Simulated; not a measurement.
# C4Cs2Te2, a composed functional: a self-consistent calculation at fixed positions

Program: an electronic-structure code (development build), plane waves with its own PAW datasets. The cell is a known structure type with other elements put in, then strained and with its atoms displaced. It was generated, and needn't be a real material.

## Input

Lengths are in Å, energies in eV and positions fractional. Keys for the starting density, mixing and convergence are left out.

```yaml
crystal:
  lattice:
    - [5.582625, 0.011694, -0.048815]
    - [0.011694, 5.612273, -0.02209]
    - [-0.07564, -0.034229, 8.842784]
  atoms:
    - { symbol: C, position: [0.12566, 0.49544, 0.500175] }
    - { symbol: C, position: [0.501948, 0.124757, 0.002349] }
    - { symbol: C, position: [0.875144, 0.502765, 0.500991] }
    - { symbol: C, position: [0.496739, 0.8764, 0.000216] }
    - { symbol: Cs, position: [0.998085, 0.003197, 0.251426] }
    - { symbol: Cs, position: [0.000145, 0.002597, 0.749446] }
    - { symbol: Te, position: [0.50002, 0.500695, 0.997891] }
    - { symbol: Te, position: [0.498676, 0.503678, 0.501788] }
kpoints:
  mp_grid: { grid: [3, 3, 2], shift: [0.5, 0.0, 0.0] }
magnetization:
  spin_polarized: false
scf:
  occupations: { method: fermi_dirac, width: 0.1343 }
  lower_state_search: "off"
hamiltonian:
  pseudopotentials: { kind: paw }
  xc: { exchange: rpbe, correlation: none }
basis:
  ecutwfc: 420
```

## Result

- Free energy: -26005.5563 eV per cell, -3250.6945 eV per atom (its zero depends on the PAW datasets)
- Energy extrapolated to zero smearing: -26005.3713 eV per cell
- Valence electrons: 66
- k-points at the start of the run: 10
- Spin: not polarised

Electrons near each atom are the smooth valence density's integral over a sphere (radii in Å: C 1.06, Cs 1.40, Te 1.40). The spheres may overlap, only waves up to 11 Å⁻¹ are summed, and the values aren't ionic charges.

| Atom | Electrons |
|---|---|
| C 1 | 3.97 |
| C 2 | 3.95 |
| C 3 | 3.96 |
| C 4 | 3.95 |
| Cs 5 | 6.66 |
| Cs 6 | 6.66 |
| Te 7 | 14.18 |
| Te 8 | 14.22 |

Long-wave Fourier components of the smooth valence density, as its integral over the cell times exp(-iG·r), in electrons:

| h k l | d, Å | Re | Im |
|---|---|---|---|
| 0 0 1 | 8.842 | -0.15 | 0.34 |
| 0 1 0 | 5.612 | -16.4 | 0.09 |
| 1 0 0 | 5.582 | -16.5 | -0.08 |
| 1 0 -1 | 4.757 | -11.2 | 0.33 |
| 0 1 -1 | 4.755 | 11.1 | 0.15 |
| 0 1 1 | 4.722 | 11.0 | -0.59 |
| 1 0 1 | 4.684 | -11.0 | -0.15 |
| 0 0 2 | 4.421 | 26.5 | -0.03 |
| 1 1 0 | 3.966 | 23.6 | -0.36 |
| 1 -1 0 | 3.950 | 23.6 | 0.63 |
| 1 1 -1 | 3.643 | 0.02 | -0.15 |
| 1 -1 -1 | 3.615 | -0.27 | -0.66 |
| 1 -1 1 | 3.597 | -0.18 | -0.08 |
| 1 1 1 | 3.595 | 0.17 | 0.41 |

This state isn't known to be the ground state.
